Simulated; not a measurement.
# NdB2Ru3, PBE with spin-orbit coupling: a self-consistent calculation at fixed positions

Program: an electronic-structure code (development build), plane waves with its own PAW datasets. The cell is strained, with displaced atoms. It was generated, and needn't be a real material.

## Input

Lengths are in Å, energies in eV and positions fractional. Keys for the starting density, mixing and convergence are left out.

```yaml
crystal:
  lattice:
    - [5.882185, -0.004418, 0.014275]
    - [-2.944918, 4.928018, -0.019917]
    - [0.007758, -0.00802, 3.080273]
  atoms:
    - { symbol: Nd, position: [0.969481, 0.996434, 0.921682], spin: 3, spin_axis: [0.00252, -0.0026, 0.99999] }
    - { symbol: B, position: [0.348809, 0.67489, 0.9293] }
    - { symbol: B, position: [0.678421, 0.347733, 0.987481] }
    - { symbol: Ru, position: [0.491353, 0.965357, 0.469832], spin: 2, spin_axis: [0.00252, -0.0026, 0.99999] }
    - { symbol: Ru, position: [0.501633, 0.517219, 0.53142], spin: 2, spin_axis: [0.00252, -0.0026, 0.99999] }
    - { symbol: Ru, position: [0.994282, 0.494475, 0.481717], spin: 2, spin_axis: [0.00252, -0.0026, 0.99999] }
kpoints:
  mp_grid: { grid: [4, 4, 6], shift: [0.0, 0.5, 0.0] }
magnetization:
  noncollinear: true
  spin_orbit: true
scf:
  occupations: { method: fermi_dirac }
hamiltonian:
  pseudopotentials: { kind: paw_fr }
  xc: pbe
basis:
  ecutwfc: 420
```

## Result

- Free energy: -25292.0907 eV per cell, -4215.3485 eV per atom (its zero depends on the PAW datasets)
- Energy extrapolated to zero smearing: -25291.9641 eV per cell
- Valence electrons: 68
- k-points at the start of the run: 96
- Spin: spinor wavefunctions
- Total spin moment of the cell: about (0.6, 0.7, 2.4) μB

Electrons near each atom are the smooth valence density's integral over a sphere (radii in Å: Nd 1.40, B 1.15, Ru 1.40). The spheres may overlap, only waves up to 11 Å⁻¹ are summed, and the values aren't ionic charges. The spin moments are the program's own, under a smooth weight round each atom that overlaps its neighbours', so an atom can show some of a neighbour's spin and they needn't add up to the total.

| Atom | Electrons | Spin moment (x, y, z), μB |
|---|---|---|
| Nd 1 | 11.62 | 0.69, 0.83, 2.68 |
| B 2 | 3.23 | 0.00, -0.01, -0.02 |
| B 3 | 2.77 | 0.00, 0.00, -0.01 |
| Ru 4 | 15.34 | -0.05, -0.06, -0.20 |
| Ru 5 | 15.34 | -0.05, -0.06, -0.19 |
| Ru 6 | 15.21 | -0.05, -0.06, -0.19 |

Long-wave Fourier components of the smooth valence density, as its integral over the cell times exp(-iG·r), in electrons:

| h k l | d, Å | Re | Im |
|---|---|---|---|
| 1 -1 0 | 5.054 | -5.07 | 5.25 |
| 1 0 0 | 5.047 | -5.37 | 2.08 |
| 0 1 0 | 4.926 | -5.45 | 4.22 |
| 0 0 1 | 3.080 | -20.5 | 2.97 |
| 2 -1 0 | 2.941 | -1.05 | -0.25 |
| 1 -2 0 | 2.869 | 0.10 | 2.32 |
| 1 1 0 | 2.865 | -0.57 | -3.39 |
| 1 -1 1 | 2.638 | 11.4 | 5.07 |
| 1 0 1 | 2.631 | 11.6 | 2.25 |
| 1 0 -1 | 2.627 | 12.1 | -0.02 |
| 1 -1 -1 | 2.622 | 12.8 | -7.88 |
| 0 1 -1 | 2.618 | 12.5 | -2.33 |
| 0 1 1 | 2.606 | 11.8 | -2.24 |
| 2 -2 0 | 2.527 | 27.2 | 0.73 |

This state isn't known to be the ground state. An open f shell has many self-consistent states, and a run often ends in a higher one.
